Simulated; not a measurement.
# WSn2As2, r2SCAN0: a self-consistent calculation at fixed positions

Program: an electronic-structure code (development build), plane waves with its own PAW datasets. The cell is a known structure type with other elements put in, then strained and with its atoms displaced. It was generated, and needn't be a real material.

## Input

Lengths are in Å, energies in eV and positions fractional. Keys for the starting density, mixing and convergence are left out.

```yaml
crystal:
  lattice:
    - [3.984732, -0.033042, -0.144753]
    - [-2.020982, 3.46931, 0.062904]
    - [-2.334109, 1.142346, 9.189537]
  atoms:
    - { symbol: W, position: [0.992752, 0.002043, 0.006778] }
    - { symbol: Sn, position: [0.229055, 0.804715, 0.636279] }
    - { symbol: Sn, position: [0.811068, 0.246388, 0.370321] }
    - { symbol: As, position: [0.418472, 0.589191, 0.219258] }
    - { symbol: As, position: [0.598127, 0.425216, 0.778099] }
kpoints:
  mp_grid: { grid: [4, 4, 1], shift: [0, 0, 0] }
magnetization:
  spin_polarized: false
scf:
  occupations: { method: fermi_dirac }
hamiltonian:
  pseudopotentials: { kind: paw }
  xc: r2scan0
basis:
  ecutwfc: 500
```

## Result

The hybrid ran on the mesh above. Its free energy and density were then corrected to a 5×5×2 mesh, by adding the change that an r2SCAN run showed between the two meshes.

- Free energy: -32191.7601 eV per cell, -6438.3520 eV per atom (its zero depends on the PAW datasets)
- Valence electrons: 72
- k-points at the start of the run: 10
- Spin: not polarised

Electrons near each atom are the smooth valence density's integral over a sphere (radii in Å: W 1.40, Sn 1.40, As 1.40). The spheres may overlap, only waves up to 11 Å⁻¹ are summed, and the values aren't ionic charges.

| Atom | Electrons |
|---|---|
| W 1 | 11.79 |
| Sn 2 | 12.24 |
| Sn 3 | 12.20 |
| As 4 | 14.12 |
| As 5 | 14.12 |

Long-wave Fourier components of the smooth valence density, as its integral over the cell times exp(-iG·r), in electrons:

| h k l | d, Å | Re | Im |
|---|---|---|---|
| 0 0 1 | 9.102 | 0.71 | -0.15 |
| 0 0 2 | 4.551 | -14.9 | -1.19 |
| 1 -1 -1 | 3.470 | -3.52 | 1.43 |
| 0 1 0 | 3.428 | -7.42 | 0.23 |
| 1 0 -1 | 3.371 | 0.31 | 1.90 |
| 1 0 0 | 3.367 | -5.53 | 0.75 |
| 0 1 1 | 3.342 | 0.21 | 1.98 |
| 1 -1 0 | 3.317 | 2.23 | -0.15 |
| 1 -1 -2 | 3.172 | 0.53 | 2.16 |
| 0 1 -1 | 3.089 | 4.29 | -0.47 |
| 0 0 3 | 3.034 | 9.61 | -2.02 |
| 1 0 -2 | 2.989 | 41.8 | -1.69 |
| 1 0 1 | 2.981 | 2.28 | -0.65 |
| 0 1 2 | 2.910 | 41.2 | -4.28 |

This state isn't known to be the ground state.
